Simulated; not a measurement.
# Fe2Rb2S4, HSE06: a self-consistent calculation at fixed positions

Program: an electronic-structure code (development build), plane waves with its own PAW datasets. The cell is strained, with displaced atoms. It was generated, and needn't be a real material.

## Input

Lengths are in Å, energies in eV and positions fractional. Keys for the starting density, mixing and convergence are left out.

```yaml
crystal:
  lattice:
    - [3.478693, 5.753314, -0.054969]
    - [3.548722, -5.796643, 0.174681]
    - [1.923607, 0.087083, -5.097962]
  atoms:
    - { symbol: Fe, position: [0.992779, 0.987872, 0.734466] }
    - { symbol: Fe, position: [0.030197, 0.999512, 0.248428] }
    - { symbol: Rb, position: [0.350065, 0.628161, 0.73087] }
    - { symbol: Rb, position: [0.648134, 0.358344, 0.250956] }
    - { symbol: S, position: [0.300392, 0.07021, 0.947691] }
    - { symbol: S, position: [0.926975, 0.703477, 0.523903] }
    - { symbol: S, position: [0.688284, 0.928502, 0.058042] }
    - { symbol: S, position: [0.080194, 0.316343, 0.438506] }
kpoints:
  mp_grid: { grid: [2, 2, 2], shift: [0, 0, 0] }
magnetization:
  spin_polarized: false
scf:
  occupations: { method: methfessel_paxton, width: 0.015 }
hamiltonian:
  pseudopotentials: { kind: paw }
  xc: hse06
basis:
  ecutwfc: 420
```

## Result

The hybrid ran on the mesh above. Its free energy and density were then corrected to a 3×3×4 mesh, by adding the change that a PBE run showed between the two meshes.

- Free energy: -19109.2565 eV per cell, -2388.6571 eV per atom (its zero depends on the PAW datasets)
- Valence electrons: 74
- k-points at the start of the run: 8
- Spin: not polarised

Electrons near each atom are the smooth valence density's integral over a sphere (radii in Å: Fe 1.40, Rb 1.40, S 1.32). The spheres may overlap, only waves up to 11 Å⁻¹ are summed, and the values aren't ionic charges.

| Atom | Electrons |
|---|---|
| Fe 1 | 15.71 |
| Fe 2 | 16.19 |
| Rb 3 | 7.48 |
| Rb 4 | 7.48 |
| S 5 | 5.48 |
| S 6 | 5.49 |
| S 7 | 5.26 |
| S 8 | 5.28 |

Long-wave Fourier components of the smooth valence density, as its integral over the cell times exp(-iG·r), in electrons:

| h k l | d, Å | Re | Im |
|---|---|---|---|
| 0 1 0 | 5.803 | 24.9 | 0.94 |
| 1 -1 0 | 5.771 | 27.7 | -2.85 |
| 1 0 0 | 5.679 | 25.4 | -2.39 |
| 0 0 1 | 5.127 | -2.26 | -1.40 |
| 1 0 1 | 4.572 | -2.51 | 0.01 |
| 0 1 1 | 4.510 | -1.48 | -1.06 |
| 1 -1 1 | 3.909 | -9.53 | 0.20 |
| 1 -1 -1 | 3.761 | 6.85 | -0.97 |
| 0 1 -1 | 3.404 | 15.6 | -0.69 |
| 1 -2 0 | 3.363 | 29.1 | -4.95 |
| 1 1 1 | 3.340 | -5.42 | -0.17 |
| 1 0 -1 | 3.328 | -14.0 | 0.61 |
| 1 1 0 | 3.308 | 24.2 | -0.17 |
| 2 -1 0 | 3.291 | 29.0 | -5.05 |

This state isn't known to be the ground state.
